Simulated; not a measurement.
# O2TaTl, r2SCAN: a self-consistent calculation at fixed positions

Program: an electronic-structure code (development build), plane waves with its own PAW datasets. The cell is a known structure type with other elements put in, then strained and with its atoms displaced. It was generated, and needn't be a real material.

## Input

Lengths are in Å, energies in eV and positions fractional. Keys for the starting density, mixing and convergence are left out.

```yaml
crystal:
  lattice:
    - [1.642471, 2.807979, -0.001416]
    - [-1.665357, 2.821192, 0.009909]
    - [-0.010965, -1.86834, 5.38544]
  atoms:
    - { symbol: O, position: [0.225813, 0.249064, 0.750728] }
    - { symbol: O, position: [0.762329, 0.741538, 0.267232] }
    - { symbol: Ta, position: [0.528918, 0.488419, 0.536896] }
    - { symbol: Tl, position: [0.016924, 0.018512, 0.989952] }
kpoints:
  mp_grid: { grid: [6, 6, 4], shift: [0.0, 0.5, 0.0] }
magnetization:
  spin_polarized: false
scf:
  occupations: { method: fermi_dirac }
  lower_state_search: "off"
hamiltonian:
  pseudopotentials: { kind: paw }
  xc: r2scan
basis:
  ecutwfc: 500
```

## Result

- Free energy: -22536.7175 eV per cell, -5634.1794 eV per atom (its zero depends on the PAW datasets)
- Energy extrapolated to zero smearing: -22536.6859 eV per cell
- Valence electrons: 38
- k-points at the start of the run: 72
- Spin: not polarised

Electrons near each atom are the smooth valence density's integral over a sphere (radii in Å: O 0.95, Ta 1.40, Tl 1.40). The spheres may overlap, only waves up to 11 Å⁻¹ are summed, and the values aren't ionic charges.

| Atom | Electrons |
|---|---|
| O 1 | 5.83 |
| O 2 | 5.65 |
| Ta 3 | 11.13 |
| Tl 4 | 11.63 |

Long-wave Fourier components of the smooth valence density, as its integral over the cell times exp(-iG·r), in electrons:

| h k l | d, Å | Re | Im |
|---|---|---|---|
| 0 0 1 | 5.388 | -0.03 | 3.01 |
| 0 1 0 | 2.822 | 0.26 | -1.14 |
| 1 0 0 | 2.797 | 1.50 | 0.53 |
| 1 1 -1 | 2.771 | -0.04 | -2.55 |
| 0 0 2 | 2.694 | 3.02 | -0.92 |
| 0 1 -1 | 2.691 | 3.28 | -0.08 |
| 1 0 -1 | 2.685 | 3.55 | -1.53 |
| 1 1 0 | 2.660 | 3.36 | -2.43 |
| 0 1 1 | 2.344 | 17.0 | -1.20 |
| 1 0 1 | 2.320 | 16.4 | -2.20 |
| 1 1 -2 | 2.306 | 16.0 | 1.18 |
| 1 0 -2 | 2.139 | 0.29 | -2.06 |
| 0 1 -2 | 2.135 | 1.62 | -2.89 |
| 1 1 1 | 2.126 | 1.48 | 0.62 |

This state isn't known to be the ground state.
